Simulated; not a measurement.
# Fe2CoGeS4, B3LYP: a self-consistent calculation at fixed positions

Program: an electronic-structure code (development build), plane waves with its own PAW datasets. The cell is a known structure type with other elements put in, at an estimated volume. It was generated, and needn't be a real material.

## Input

Lengths are in Å, energies in eV and positions fractional. Keys for the starting density, mixing and convergence are left out.

```yaml
crystal:
  lattice:
    - [0.0, 5.340198, 0.0]
    - [5.340198, 0.0, 0.0]
    - [2.670099, 2.670099, -5.269998]
  atoms:
    - { symbol: Fe, position: [0.75, 0.25, 0.5] }
    - { symbol: Fe, position: [0.25, 0.75, 0.5] }
    - { symbol: Co, position: [0.0, 0.0, 0.0] }
    - { symbol: Ge, position: [0.5, 0.5, 0.0] }
    - { symbol: S, position: [0.1345, 0.1345, 0.249] }
    - { symbol: S, position: [0.8655, 0.3835, 0.751] }
    - { symbol: S, position: [0.6165, 0.6165, 0.249] }
    - { symbol: S, position: [0.3835, 0.8655, 0.751] }
kpoints:
  mp_grid: { grid: [2, 2, 2], shift: [0, 0, 0] }
magnetization:
  spin_polarized: false
scf:
  occupations: { method: fermi_dirac }
hamiltonian:
  pseudopotentials: { kind: paw }
  xc: b3lyp
basis:
  ecutwfc: 420
```

## Result

The hybrid ran on the mesh above. Its free energy and density were then corrected to a 4×4×4 mesh, by adding the change that a BLYP run showed between the two meshes.

- Free energy: -22032.8822 eV per cell, -2754.1103 eV per atom (its zero depends on the PAW datasets)
- Valence electrons: 87
- k-points at the start of the run: 4
- Spin: not polarised

Electrons near each atom are the smooth valence density's integral over a sphere (radii in Å: Fe 1.40, Co 1.39, Ge 1.40, S 1.32). The spheres may overlap, only waves up to 11 Å⁻¹ are summed, and the values aren't ionic charges.

| Atom | Electrons |
|---|---|
| Fe 1 | 15.74 |
| Fe 2 | 15.74 |
| Co 3 | 16.57 |
| Ge 4 | 13.35 |
| S 5 | 5.50 |
| S 6 | 5.50 |
| S 7 | 5.50 |
| S 8 | 5.50 |

Long-wave Fourier components of the smooth valence density, as its integral over the cell times exp(-iG·r), in electrons:

| h k l | d, Å | Re | Im |
|---|---|---|---|
| 0 0 1 | 5.270 | -0.93 | 0.00 |
| 0 1 0 | 4.764 | 2.59 | 0.00 |
| 0 1 1 | 4.764 | 2.59 | 0.00 |
| 1 0 0 | 4.764 | 2.59 | 0.00 |
| 1 0 1 | 4.764 | 2.59 | 0.00 |
| 1 1 1 | 3.776 | -0.84 | 0.00 |
| 1 -1 0 | 3.776 | -0.84 | 0.00 |
| 1 1 0 | 3.070 | 45.6 | -10.8 |
| 1 1 2 | 3.070 | 45.6 | 10.8 |
| 1 -1 1 | 3.070 | 45.6 | -10.8 |
| 1 -1 -1 | 3.070 | 45.6 | 10.8 |
| 0 1 2 | 2.935 | 3.45 | 0.00 |
| 0 1 -1 | 2.935 | 3.45 | 0.00 |
| 1 0 2 | 2.935 | 3.45 | 0.00 |

This state isn't known to be the ground state.
